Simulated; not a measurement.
# Ni2TiGa, PBE: a self-consistent calculation at fixed positions

Program: an electronic-structure code (development build), plane waves with its own PAW datasets. The cell matches entry 1522461 of the Crystallography Open Database, at 0.975 times its volume per atom.

## Input

Lengths are in Å, energies in eV and positions fractional. Keys for the starting density, mixing and convergence are left out.

```yaml
crystal:
  lattice:
    - [0.0, 2.915418, 2.915418]
    - [2.915418, 0.0, 2.915418]
    - [2.915418, 2.915418, 0.0]
  atoms:
    - { symbol: Ni, position: [0.25, 0.25, 0.25] }
    - { symbol: Ni, position: [0.75, 0.75, 0.75] }
    - { symbol: Ti, position: [0.5, 0.5, 0.5] }
    - { symbol: Ga, position: [0.0, 0.0, 0.0] }
kpoints:
  mp_grid: { grid: [5, 5, 5], shift: [0.0, 0.0, 0.0] }
magnetization:
  spin_polarized: false
scf:
  occupations: { method: fermi_dirac }
  lower_state_search: "off"
hamiltonian:
  pseudopotentials: { kind: paw }
  xc: pbe
basis:
  ecutwfc: 420
```

## Result

- Free energy: -17964.3112 eV per cell, -4491.0778 eV per atom (its zero depends on the PAW datasets)
- Energy extrapolated to zero smearing: -17964.2545 eV per cell
- Valence electrons: 61
- k-points at the start of the run: 10
- Spin: not polarised

Electrons near each atom are the smooth valence density's integral over a sphere (radii in Å: Ni 1.38, Ti 1.40, Ga 1.40). The spheres may overlap, only waves up to 11 Å⁻¹ are summed, and the values aren't ionic charges.

| Atom | Electrons |
|---|---|
| Ni 1 | 18.09 |
| Ni 2 | 18.09 |
| Ti 3 | 11.35 |
| Ga 4 | 12.64 |

Long-wave Fourier components of the smooth valence density, as its integral over the cell times exp(-iG·r), in electrons:

| h k l | d, Å | Re | Im |
|---|---|---|---|
| 0 0 1 | 3.366 | 1.71 | 0.00 |
| 0 1 0 | 3.366 | 1.71 | 0.00 |
| 1 0 0 | 3.366 | 1.71 | 0.00 |
| 1 1 1 | 3.366 | 1.71 | 0.00 |
| 0 1 1 | 2.915 | -10.8 | 0.00 |
| 1 0 1 | 2.915 | -10.8 | 0.00 |
| 1 1 0 | 2.915 | -10.8 | 0.00 |
| 0 1 -1 | 2.062 | 33.5 | 0.00 |
| 1 0 -1 | 2.062 | 33.5 | 0.00 |
| 1 1 2 | 2.062 | 33.5 | 0.00 |
| 1 2 1 | 2.062 | 33.5 | 0.00 |
| 1 -1 0 | 2.062 | 33.5 | 0.00 |
| 2 1 1 | 2.062 | 33.5 | 0.00 |
| 0 1 2 | 1.758 | 2.22 | 0.00 |

This state isn't known to be the ground state.
